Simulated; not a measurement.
# Re3Y, PBE: a self-consistent calculation at fixed positions

Program: an electronic-structure code (development build), plane waves with its own PAW datasets. The cell is a known structure type with other elements put in, at an estimated volume. It was generated, and needn't be a real material.

## Input

Lengths are in Å, energies in eV and positions fractional. Keys for the starting density, mixing and convergence are left out.

```yaml
crystal:
  lattice:
    - [4.027615, 0.0, 0.0]
    - [0.0, 4.027615, 0.0]
    - [0.0, 0.0, 4.027615]
  atoms:
    - { symbol: Re, position: [0.0, 0.5, 0.5] }
    - { symbol: Re, position: [0.5, 0.0, 0.5] }
    - { symbol: Re, position: [0.5, 0.5, 0.0] }
    - { symbol: "Y", position: [0.0, 0.0, 0.0] }
kpoints:
  mp_grid: { grid: [5, 5, 5], shift: [0.0, 0.0, 0.0] }
magnetization:
  spin_polarized: false
scf:
  occupations: { method: fermi_dirac, width: 0.0986 }
  lower_state_search: "off"
hamiltonian:
  pseudopotentials: { kind: paw }
  xc: pbe
basis:
  ecutwfc: 420
```

## Result

- Free energy: -36449.9303 eV per cell, -9112.4826 eV per atom (its zero depends on the PAW datasets)
- Energy extrapolated to zero smearing: -36449.8532 eV per cell
- Valence electrons: 56
- k-points at the start of the run: 10
- Spin: not polarised

Electrons near each atom are the smooth valence density's integral over a sphere (radii in Å: Re 1.40, Y 1.40). The spheres may overlap, only waves up to 11 Å⁻¹ are summed, and the values aren't ionic charges.

| Atom | Electrons |
|---|---|
| Re 1 | 13.77 |
| Re 2 | 13.77 |
| Re 3 | 13.77 |
| Y 4 | 9.62 |

Long-wave Fourier components of the smooth valence density, as its integral over the cell times exp(-iG·r), in electrons:

| h k l | d, Å | Re | Im |
|---|---|---|---|
| 0 0 1 | 4.028 | -3.42 | 0.00 |
| 0 1 0 | 4.028 | -3.42 | 0.00 |
| 1 0 0 | 4.028 | -3.42 | 0.00 |
| 0 1 1 | 2.848 | -2.72 | 0.00 |
| 0 1 -1 | 2.848 | -2.72 | 0.00 |
| 1 0 1 | 2.848 | -2.72 | 0.00 |
| 1 0 -1 | 2.848 | -2.72 | 0.00 |
| 1 1 0 | 2.848 | -2.72 | 0.00 |
| 1 -1 0 | 2.848 | -2.72 | 0.00 |
| 1 1 1 | 2.325 | 21.3 | 0.00 |
| 1 1 -1 | 2.325 | 21.3 | 0.00 |
| 1 -1 1 | 2.325 | 21.3 | 0.00 |
| 1 -1 -1 | 2.325 | 21.3 | 0.00 |
| 0 0 2 | 2.014 | 16.5 | 0.00 |

This state isn't known to be the ground state.
